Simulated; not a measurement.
# F6I2Sn4, r2SCAN: a self-consistent calculation at fixed positions

Program: an electronic-structure code (development build), plane waves with its own PAW datasets. The cell is strained, with displaced atoms. It was generated, and needn't be a real material.

## Input

Lengths are in Å, energies in eV and positions fractional. Keys for the starting density, mixing and convergence are left out.

```yaml
crystal:
  lattice:
    - [-0.000501, 4.328116, -0.066118]
    - [6.800422, -2.164832, 0.125117]
    - [-0.127362, 0.141282, -9.262743]
  atoms:
    - { symbol: F, position: [0.201886, 0.406845, 0.465822] }
    - { symbol: F, position: [0.789353, 0.580554, 0.9517] }
    - { symbol: F, position: [0.203541, 0.415685, 0.045134] }
    - { symbol: F, position: [0.807727, 0.579482, 0.547459] }
    - { symbol: I, position: [0.00356, 0.030848, 0.759813] }
    - { symbol: I, position: [0.938754, 0.952456, 0.246498] }
    - { symbol: F, position: [0.262009, 0.566333, 0.7403] }
    - { symbol: F, position: [0.701167, 0.419002, 0.263562] }
    - { symbol: Sn, position: [0.358123, 0.727842, 0.580635] }
    - { symbol: Sn, position: [0.650368, 0.271243, 0.067167] }
    - { symbol: Sn, position: [0.344047, 0.730241, 0.935211] }
    - { symbol: Sn, position: [0.636531, 0.287253, 0.423125] }
kpoints:
  mp_grid: { grid: [5, 3, 2], shift: [0.5, 0.0, 0.0] }
magnetization:
  spin_polarized: false
scf:
  occupations: { method: methfessel_paxton, width: 0.029 }
  lower_state_search: "off"
hamiltonian:
  pseudopotentials: { kind: paw }
  xc: r2scan
basis:
  ecutwfc: 500
```

## Result

- Free energy: -44072.5527 eV per cell, -3672.7127 eV per atom (its zero depends on the PAW datasets)
- Energy extrapolated to zero smearing: -44072.5527 eV per cell
- Valence electrons: 132
- k-points at the start of the run: 16
- Spin: not polarised

Electrons near each atom are the smooth valence density's integral over a sphere (radii in Å: F 0.96, I 1.40, Sn 1.40). The spheres may overlap, only waves up to 11 Å⁻¹ are summed, and the values aren't ionic charges.

| Atom | Electrons |
|---|---|
| F 1 | 6.73 |
| F 2 | 6.71 |
| F 3 | 6.71 |
| F 4 | 6.73 |
| I 5 | 15.09 |
| I 6 | 15.09 |
| F 7 | 6.84 |
| F 8 | 6.93 |
| Sn 9 | 12.29 |
| Sn 10 | 12.01 |
| Sn 11 | 11.99 |
| Sn 12 | 12.65 |

Long-wave Fourier components of the smooth valence density, as the integral over the cell of the density times exp(-iG·r), in electrons:

| h k l | d, Å | Re | Im |
|---|---|---|---|
| 0 0 1 | 9.257 | 1.05 | 0.77 |
| 0 1 0 | 6.798 | -13.1 | 0.58 |
| 0 1 -1 | 5.552 | 25.0 | 0.65 |
| 0 1 1 | 5.409 | -18.9 | 0.35 |
| 0 0 2 | 4.628 | 8.62 | 0.15 |
| 1 0 0 | 4.123 | 5.03 | 3.74 |
| 1 -1 0 | 4.122 | -0.11 | 1.74 |
| 0 1 -2 | 3.875 | -36.8 | -2.52 |
| 1 -1 1 | 3.819 | -18.7 | -0.68 |
| 1 0 1 | 3.796 | 24.6 | 2.68 |
| 0 1 2 | 3.778 | -31.0 | -0.89 |
| 1 0 -1 | 3.738 | -21.8 | -2.48 |
| 1 -1 -1 | 3.715 | 17.4 | 2.51 |
| 0 2 0 | 3.399 | 4.24 | 5.03 |

This state isn't known to be the ground state.
